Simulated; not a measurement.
# Cl2F8Rb2, a composed functional: a self-consistent calculation at fixed positions

Program: an electronic-structure code (development build), plane waves with its own PAW datasets. The cell is a known structure type with other elements put in, then strained and with its atoms displaced. It was generated, and needn't be a real material.

## Input

Lengths are in Å, energies in eV and positions fractional. Keys for the starting density, mixing and convergence are left out.

```yaml
crystal:
  lattice:
    - [0.005671, 6.277066, 0.023295]
    - [6.300484, 0.005671, -0.00325]
    - [3.156017, 3.120298, -5.669061]
  atoms:
    - { symbol: Cl, position: [0.48278, 0.992648, 0.02166] }
    - { symbol: Cl, position: [0.988277, 0.499747, 0.000385] }
    - { symbol: F, position: [0.758956, 0.268634, 0.751744] }
    - { symbol: F, position: [0.245056, 0.476842, 0.772827] }
    - { symbol: F, position: [0.476374, 0.994029, 0.753374] }
    - { symbol: F, position: [0.973697, 0.745303, 0.772699] }
    - { symbol: F, position: [0.753279, 0.522343, 0.226572] }
    - { symbol: F, position: [0.231631, 0.736429, 0.231335] }
    - { symbol: F, position: [0.050597, 0.229036, 0.205892] }
    - { symbol: F, position: [0.549293, 0.046389, 0.207145] }
    - { symbol: Rb, position: [0.013461, 0.009475, 0.991857] }
    - { symbol: Rb, position: [0.491061, 0.484754, 0.012499] }
kpoints:
  mp_grid: { grid: [3, 3, 3], shift: [0.5, 0.5, 0.0] }
magnetization:
  spin_polarized: false
scf:
  occupations: { method: fermi_dirac }
  lower_state_search: "off"
hamiltonian:
  pseudopotentials: { kind: paw }
  xc:
    exchange: { pbe: { weight: 1.0, kappa: 0.629, mu: 0.1213 } }
    correlation: lyp
basis:
  ecutwfc: 420
```

## Result

- Free energy: -14917.6031 eV per cell, -1243.1336 eV per atom (its zero depends on the PAW datasets)
- Energy extrapolated to zero smearing: -14917.6031 eV per cell
- Valence electrons: 88
- k-points at the start of the run: 14
- Spin: not polarised

Electrons near each atom are the smooth valence density's integral over a sphere (radii in Å: Cl 1.28, F 0.96, Rb 1.40). The spheres may overlap, only waves up to 11 Å⁻¹ are summed, and the values aren't ionic charges.

| Atom | Electrons |
|---|---|
| Cl 1 | 6.56 |
| Cl 2 | 6.90 |
| F 3 | 6.57 |
| F 4 | 6.66 |
| F 5 | 6.59 |
| F 6 | 6.67 |
| F 7 | 6.68 |
| F 8 | 6.63 |
| F 9 | 6.65 |
| F 10 | 6.68 |
| Rb 11 | 7.53 |
| Rb 12 | 7.52 |

Long-wave Fourier components of the smooth valence density, as its integral over the cell times exp(-iG·r), in electrons:

| h k l | d, Å | Re | Im |
|---|---|---|---|
| 0 0 1 | 5.679 | 31.8 | -0.29 |
| 0 1 1 | 5.512 | 0.10 | -1.99 |
| 1 0 0 | 5.511 | 1.46 | -1.02 |
| 0 1 0 | 5.507 | -0.79 | -2.55 |
| 1 0 1 | 5.477 | 0.76 | -0.65 |
| 1 1 1 | 4.451 | -16.2 | -1.63 |
| 1 -1 0 | 4.443 | -17.3 | -2.63 |
| 1 1 0 | 3.511 | -0.87 | 1.45 |
| 1 -1 -1 | 3.509 | 0.80 | 1.41 |
| 1 1 2 | 3.495 | -1.04 | -1.23 |
| 1 -1 1 | 3.489 | 1.21 | -1.91 |
| 1 0 -1 | 3.253 | 1.12 | -1.90 |
| 0 1 2 | 3.247 | -2.48 | -2.33 |
| 0 1 -1 | 3.244 | -0.01 | -0.67 |

This state isn't known to be the ground state.
